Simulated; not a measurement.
# O6Sr6B2Sn2, PBE: a self-consistent calculation at fixed positions

Program: an electronic-structure code (development build), plane waves with its own PAW datasets. The cell is a known structure type with other elements put in, at an estimated volume. It was generated, and needn't be a real material.

## Input

Lengths are in Å, energies in eV and positions fractional. Keys for the starting density, mixing and convergence are left out.

```yaml
crystal:
  lattice:
    - [5.340588, 0.0, 0.0]
    - [-2.670294, 4.625088, 0.0]
    - [0.0, 0.0, 12.903121]
  atoms:
    - { symbol: O, position: [0.51558, 0.03116, 0.25] }
    - { symbol: O, position: [0.48442, 0.51558, 0.75] }
    - { symbol: O, position: [0.96884, 0.48442, 0.25] }
    - { symbol: O, position: [0.48442, 0.96884, 0.75] }
    - { symbol: O, position: [0.51558, 0.48442, 0.25] }
    - { symbol: O, position: [0.03116, 0.51558, 0.75] }
    - { symbol: Sr, position: [0.0, 0.0, 0.25] }
    - { symbol: Sr, position: [0.0, 0.0, 0.75] }
    - { symbol: Sr, position: [0.3333, 0.6667, 0.10001] }
    - { symbol: Sr, position: [0.6666, 0.3333, 0.60001] }
    - { symbol: Sr, position: [0.3333, 0.6667, 0.39999] }
    - { symbol: Sr, position: [0.6667, 0.3334, 0.89999] }
    - { symbol: B, position: [0.3333, 0.6667, 0.75] }
    - { symbol: B, position: [0.6666, 0.3333, 0.25] }
    - { symbol: Sn, position: [0.0, 0.0, 0.0] }
    - { symbol: Sn, position: [0.0, 0.0, 0.5] }
kpoints:
  mp_grid: { grid: [4, 4, 2], shift: [0.0, 0.0, 0.5] }
magnetization:
  spin_polarized: false
scf:
  occupations: { method: methfessel_paxton, width: 0.0331 }
  lower_state_search: "off"
hamiltonian:
  pseudopotentials: { kind: paw }
  xc: pbe
basis:
  ecutwfc: 420
```

## Result

- Free energy: -37048.3028 eV per cell, -2315.5189 eV per atom (its zero depends on the PAW datasets)
- Energy extrapolated to zero smearing: -37048.3023 eV per cell
- Valence electrons: 130
- k-points at the start of the run: 16
- Spin: not polarised

Electrons near each atom are the smooth valence density's integral over a sphere (radii in Å: O 0.95, Sr 1.40, B 1.15, Sn 1.40). The spheres may overlap, only waves up to 11 Å⁻¹ are summed, and the values aren't ionic charges.

| Atom | Electrons |
|---|---|
| O 1 | 5.85 |
| O 2 | 5.85 |
| O 3 | 5.85 |
| O 4 | 5.85 |
| O 5 | 5.85 |
| O 6 | 5.85 |
| Sr 7 | 8.10 |
| Sr 8 | 8.10 |
| Sr 9 | 8.07 |
| Sr 10 | 8.07 |
| Sr 11 | 8.07 |
| Sr 12 | 8.07 |
| B 13 | 5.11 |
| B 14 | 5.11 |
| Sn 15 | 12.40 |
| Sn 16 | 12.40 |

Long-wave Fourier components of the smooth valence density, as its integral over the cell times exp(-iG·r), in electrons:

| h k l | d, Å | Re | Im |
|---|---|---|---|
| 0 0 2 | 6.452 | -20.8 | 0.00 |
| 0 1 0 | 4.625 | 9.13 | 0.00 |
| 1 0 0 | 4.625 | 9.12 | 0.00 |
| 1 -1 0 | 4.625 | 9.12 | 0.00 |
| 0 1 1 | 4.354 | 5.99 | 0.00 |
| 0 1 -1 | 4.354 | -5.99 | 0.00 |
| 1 0 1 | 4.354 | -5.99 | 0.00 |
| 1 0 -1 | 4.354 | 5.99 | 0.00 |
| 1 -1 1 | 4.354 | 5.99 | 0.00 |
| 1 -1 -1 | 4.354 | -5.99 | 0.00 |
| 0 1 2 | 3.759 | 16.2 | 0.00 |
| 0 1 -2 | 3.759 | 16.2 | 0.00 |
| 1 0 2 | 3.759 | 16.2 | 0.00 |
| 1 0 -2 | 3.759 | 16.2 | 0.00 |

This state isn't known to be the ground state.
